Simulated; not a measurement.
# Fe2Zr6, PBE: a self-consistent calculation at fixed positions

Program: an electronic-structure code (development build), plane waves with its own PAW datasets. The cell is disordered. It was generated, and needn't be a real material.

## Input

Lengths are in Å, energies in eV and positions fractional. Keys for the starting density, mixing and convergence are left out.

```yaml
crystal:
  lattice:
    - [6.245492, 0.355369, 0.549505]
    - [0.969936, 5.333866, -0.384816]
    - [-0.580511, -0.486421, 4.895752]
  atoms:
    - { symbol: Fe, position: [0.828458, 0.993225, 0.472235] }
    - { symbol: Fe, position: [0.821928, 0.524652, 0.400314] }
    - { symbol: Zr, position: [0.398015, 0.547593, 0.324685] }
    - { symbol: Zr, position: [0.584382, 0.952036, 0.015804] }
    - { symbol: Zr, position: [0.11236, 0.605522, 0.783981] }
    - { symbol: Zr, position: [0.626722, 0.410476, 0.80691] }
    - { symbol: Zr, position: [0.348857, 0.087272, 0.537035] }
    - { symbol: Zr, position: [0.060597, 0.125379, 0.075369] }
kpoints:
  mp_grid: { grid: [3, 4, 4], shift: [0.0, 0.5, 0.5] }
magnetization:
  spin_polarized: false
scf:
  occupations: { method: fermi_dirac }
  lower_state_search: "off"
hamiltonian:
  pseudopotentials: { kind: paw }
  xc: pbe
basis:
  ecutwfc: 420
```

## Result

- Free energy: -34060.8481 eV per cell, -4257.6060 eV per atom (its zero depends on the PAW datasets)
- Energy extrapolated to zero smearing: -34060.6482 eV per cell
- Valence electrons: 104
- k-points at the start of the run: 24
- Spin: not polarised

Electrons near each atom are the smooth valence density's integral over a sphere (radii in Å: Fe 1.40, Zr 1.40). The spheres may overlap, only waves up to 11 Å⁻¹ are summed, and the values aren't ionic charges.

| Atom | Electrons |
|---|---|
| Fe 1 | 15.56 |
| Fe 2 | 15.68 |
| Zr 3 | 10.26 |
| Zr 4 | 10.16 |
| Zr 5 | 10.14 |
| Zr 6 | 10.36 |
| Zr 7 | 10.34 |
| Zr 8 | 10.14 |

Long-wave Fourier components of the smooth valence density, as its integral over the cell times exp(-iG·r), in electrons:

| h k l | d, Å | Re | Im |
|---|---|---|---|
| 1 0 0 | 6.116 | 0.82 | 14.1 |
| 0 1 0 | 5.203 | -0.55 | -2.42 |
| 0 0 1 | 4.866 | -16.1 | -4.40 |
| 1 1 0 | 4.491 | -0.03 | 1.10 |
| 0 1 -1 | 3.933 | 1.98 | -0.34 |
| 1 0 1 | 3.821 | 0.56 | -12.3 |
| 1 0 -1 | 3.795 | -9.45 | -8.52 |
| 1 1 -1 | 3.586 | 11.0 | -4.81 |
| 1 -1 0 | 3.586 | 2.59 | -1.22 |
| 0 1 1 | 3.267 | 3.64 | -3.31 |
| 1 -1 1 | 3.086 | 3.69 | -1.79 |
| 1 1 1 | 3.073 | -7.10 | -3.52 |
| 2 0 0 | 3.058 | -5.65 | 8.93 |
| 2 1 0 | 2.940 | 1.07 | 0.40 |

This state isn't known to be the ground state.
